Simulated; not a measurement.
# Sc2Ge2Au2Pd4Ti2Sn2, PBE: a self-consistent calculation at fixed positions

Program: an electronic-structure code (development build), plane waves with its own PAW datasets. The cell is a stack of two films. It was generated, and needn't be a real material.

## Input

Lengths are in Å, energies in eV and positions fractional. Keys for the starting density, mixing and convergence are left out.

```yaml
crystal:
  lattice:
    - [4.407001, 0.073976, -0.070764]
    - [2.139435, -3.604363, -0.067029]
    - [-0.232786, 0.120211, 14.210484]
  atoms:
    - { symbol: Sc, position: [0.782941, 0.483243, 0.053167] }
    - { symbol: Sc, position: [0.778163, 0.516722, 0.268556] }
    - { symbol: Ge, position: [0.064495, 0.854321, 0.17143] }
    - { symbol: Ge, position: [0.428988, 0.146608, 0.407696] }
    - { symbol: Au, position: [0.103448, 0.845693, 0.373153] }
    - { symbol: Au, position: [0.451462, 0.152681, 0.136619] }
    - { symbol: Pd, position: [0.75203, 0.032412, 0.562967] }
    - { symbol: Pd, position: [0.048248, 0.357203, 0.817504] }
    - { symbol: Pd, position: [0.432015, 0.663058, 0.687691] }
    - { symbol: Pd, position: [0.731026, 0.032345, 0.956817] }
    - { symbol: Ti, position: [0.053955, 0.355579, 0.620088] }
    - { symbol: Ti, position: [0.377174, 0.650464, 0.886338] }
    - { symbol: Sn, position: [0.419024, 0.671579, 0.494828] }
    - { symbol: Sn, position: [0.747424, 0.956386, 0.756785] }
kpoints:
  mp_grid: { grid: [5, 5, 2], shift: [0.5, 0.0, 0.0] }
magnetization:
  spin_polarized: false
scf:
  occupations: { method: fermi_dirac }
  lower_state_search: "off"
hamiltonian:
  pseudopotentials: { kind: paw }
  xc: pbe
basis:
  ecutwfc: 420
```

## Result

- Free energy: -84098.0430 eV per cell, -6007.0031 eV per atom (its zero depends on the PAW datasets)
- Energy extrapolated to zero smearing: -84097.8976 eV per cell
- Valence electrons: 212
- k-points at the start of the run: 26
- Spin: not polarised

Electrons near each atom are the smooth valence density's integral over a sphere (radii in Å: Sc 1.40, Ge 1.40, Au 1.40, Pd 1.40, Ti 1.40, Sn 1.40). The spheres may overlap, only waves up to 11 Å⁻¹ are summed, and the values aren't ionic charges.

| Atom | Electrons |
|---|---|
| Sc 1 | 9.91 |
| Sc 2 | 9.62 |
| Ge 3 | 13.31 |
| Ge 4 | 13.60 |
| Au 5 | 18.63 |
| Au 6 | 18.20 |
| Pd 7 | 17.77 |
| Pd 8 | 17.68 |
| Pd 9 | 17.67 |
| Pd 10 | 17.54 |
| Ti 11 | 11.11 |
| Ti 12 | 11.02 |
| Sn 13 | 13.38 |
| Sn 14 | 12.75 |

Long-wave Fourier components of the smooth valence density, as its integral over the cell times exp(-iG·r), in electrons:

| h k l | d, Å | Re | Im |
|---|---|---|---|
| 0 0 1 | 14.203 | -8.39 | 11.7 |
| 0 0 2 | 7.102 | -1.35 | -3.27 |
| 0 0 3 | 4.734 | -11.1 | -10.5 |
| 1 0 0 | 3.827 | -6.61 | 6.88 |
| 1 0 -1 | 3.713 | 13.8 | 16.1 |
| 1 1 0 | 3.711 | 9.59 | 17.7 |
| 1 0 1 | 3.678 | -5.38 | 13.0 |
| 0 1 0 | 3.639 | 19.2 | 6.67 |
| 1 1 -1 | 3.623 | -18.2 | 5.62 |
| 1 1 1 | 3.558 | -3.80 | 0.30 |
| 0 0 4 | 3.551 | -22.5 | 9.97 |
| 0 1 -1 | 3.541 | -5.32 | 2.27 |
| 0 1 1 | 3.510 | -2.52 | -25.3 |
| 1 0 -2 | 3.396 | -28.0 | 3.57 |

This state isn't known to be the ground state.
